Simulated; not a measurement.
# In4Ni2F8, a composed functional: a self-consistent calculation at fixed positions

Program: an electronic-structure code (development build), plane waves with its own PAW datasets. The cell is a known structure type with other elements put in, then strained and with its atoms displaced. It was generated, and needn't be a real material.

## Input

Lengths are in Å, energies in eV and positions fractional. Keys for the starting density, mixing and convergence are left out.

```yaml
crystal:
  lattice:
    - [-1.4e-05, 4.695795, 4.693963]
    - [4.709506, -0.003618, 4.697567]
    - [4.70225, 4.692143, 0.003638]
  atoms:
    - { symbol: In, position: [0.623772, 0.590172, 0.646943] }
    - { symbol: In, position: [0.119782, 0.631668, 0.624733] }
    - { symbol: In, position: [0.634607, 0.603415, 0.159525] }
    - { symbol: In, position: [0.628367, 0.122005, 0.651913] }
    - { symbol: Ni, position: [0.988588, 0.981386, 0.021198] }
    - { symbol: Ni, position: [0.234059, 0.215633, 0.288542] }
    - { symbol: F, position: [0.395879, 0.377641, 0.390028] }
    - { symbol: F, position: [0.420607, 0.828354, 0.87088] }
    - { symbol: F, position: [0.393531, 0.413208, 0.818839] }
    - { symbol: F, position: [0.847865, 0.431691, 0.868845] }
    - { symbol: F, position: [0.848761, 0.349615, 0.391499] }
    - { symbol: F, position: [0.893428, 0.868033, 0.832111] }
    - { symbol: F, position: [0.354382, 0.84341, 0.389529] }
    - { symbol: F, position: [0.835156, 0.855008, 0.432072] }
kpoints:
  mp_grid: { grid: [4, 4, 4], shift: [0.0, 0.0, 0.0] }
magnetization:
  spin_polarized: false
scf:
  occupations: { method: fermi_dirac }
  lower_state_search: "off"
hamiltonian:
  pseudopotentials: { kind: paw }
  xc: { exchange: rpw86, correlation: pbe }
basis:
  ecutwfc: 420
```

## Result

- Free energy: -40832.2451 eV per cell, -2916.5889 eV per atom (its zero depends on the PAW datasets)
- Energy extrapolated to zero smearing: -40832.0069 eV per cell
- Valence electrons: 144
- k-points at the start of the run: 36
- Spin: not polarised

Electrons near each atom are the smooth valence density's integral over a sphere (radii in Å: In 1.40, Ni 1.38, F 0.96). The spheres may overlap, only waves up to 11 Å⁻¹ are summed, and the values aren't ionic charges.

| Atom | Electrons |
|---|---|
| In 1 | 11.72 |
| In 2 | 11.59 |
| In 3 | 11.57 |
| In 4 | 11.57 |
| Ni 5 | 17.03 |
| Ni 6 | 17.18 |
| F 7 | 6.71 |
| F 8 | 6.69 |
| F 9 | 6.80 |
| F 10 | 6.73 |
| F 11 | 6.78 |
| F 12 | 6.75 |
| F 13 | 6.75 |
| F 14 | 6.71 |

Long-wave Fourier components of the smooth valence density, as its integral over the cell times exp(-iG·r), in electrons:

| h k l | d, Å | Re | Im |
|---|---|---|---|
| 0 1 0 | 5.431 | -1.97 | 3.66 |
| 1 0 0 | 5.425 | -0.23 | 4.61 |
| 1 1 1 | 5.425 | -7.05 | 0.78 |
| 0 0 1 | 5.420 | -8.08 | 3.45 |
| 0 1 1 | 4.706 | -2.77 | 0.04 |
| 1 0 1 | 4.696 | -2.18 | 1.22 |
| 1 1 0 | 4.694 | 7.64 | -1.85 |
| 1 -1 0 | 3.327 | 29.7 | -5.39 |
| 1 2 1 | 3.326 | 28.8 | 8.64 |
| 1 1 2 | 3.321 | 29.8 | -2.52 |
| 1 0 -1 | 3.321 | 28.8 | 7.73 |
| 2 1 1 | 3.320 | 28.3 | 3.98 |
| 0 1 -1 | 3.320 | 28.4 | 11.2 |
| 0 2 1 | 2.839 | 22.1 | 23.4 |

This state isn't known to be the ground state.
